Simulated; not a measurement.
# Ti5Ag, a composed functional: a self-consistent calculation at fixed positions

Program: an electronic-structure code (development build), plane waves with its own PAW datasets. The system is an isolated atom, molecule or cluster in a periodic box.

## Input

Lengths are in Å, energies in eV and positions fractional. Keys for the starting density, mixing and convergence are left out.

```yaml
crystal:
  lattice:
    - [16.027152, 0.0, 0.0]
    - [0.0, 16.027152, 0.0]
    - [0.0, 0.0, 16.027152]
  atoms:
    - { symbol: Ti, position: [0.5, 0.5, 0.5] }
    - { symbol: Ti, position: [0.67176121, 0.5, 0.5] }
    - { symbol: Ti, position: [0.5, 0.67176121, 0.5] }
    - { symbol: Ti, position: [0.5, 0.32823879, 0.5] }
    - { symbol: Ti, position: [0.32823879, 0.5, 0.5] }
    - { symbol: Ag, position: [0.585880605, 0.414119395, 0.379346924] }
kpoints:
  mp_grid: { grid: [1, 1, 1], shift: [0.0, 0.0, 0.0] }
magnetization:
  spin_polarized: false
scf:
  occupations: { method: fermi_dirac, width: 0.0268 }
  lower_state_search: "off"
hamiltonian:
  pseudopotentials: { kind: paw }
  xc: { exchange: r2scan, correlation: pbesol }
total_charge: 1
basis:
  ecutwfc: 500
```

## Result

- Free energy: -20126.0579 eV per cell, -3354.3430 eV per atom (its zero depends on the PAW datasets)
- Energy extrapolated to zero smearing: -20126.0407 eV per cell
- Valence electrons: 78
- k-points at the start of the run: 1
- Spin: not polarised

Electrons near each atom are the smooth valence density's integral over a sphere (radii in Å: Ti 1.40, Ag 1.40). The spheres may overlap, only waves up to 11 Å⁻¹ are summed, and the values aren't ionic charges.

| Atom | Electrons |
|---|---|
| Ti 1 | 10.66 |
| Ti 2 | 10.46 |
| Ti 3 | 10.40 |
| Ti 4 | 10.46 |
| Ti 5 | 10.40 |
| Ag 6 | 18.03 |

Long-wave Fourier components of the smooth valence density, as its integral over the cell times exp(-iG·r), in electrons:

| h k l | d, Å | Re | Im |
|---|---|---|---|
| 0 0 1 | 16.027 | -71.4 | -12.9 |
| 0 1 0 | 16.027 | -61.9 | -9.60 |
| 1 0 0 | 16.027 | -61.9 | 9.60 |
| 0 1 1 | 11.333 | 49.9 | 17.8 |
| 0 1 -1 | 11.333 | 62.9 | -4.01 |
| 1 0 1 | 11.333 | 62.9 | 4.01 |
| 1 0 -1 | 11.333 | 49.9 | -17.8 |
| 1 1 0 | 11.333 | 51.7 | 0.00 |
| 1 -1 0 | 11.333 | 42.0 | -16.2 |
| 1 1 1 | 9.253 | -45.8 | -12.5 |
| 1 1 -1 | 9.253 | -45.8 | 12.5 |
| 1 -1 1 | 9.253 | -49.8 | 5.71 |
| 1 -1 -1 | 9.253 | -27.8 | 17.5 |
| 0 0 2 | 8.014 | 55.4 | 18.0 |

This state isn't known to be the ground state.
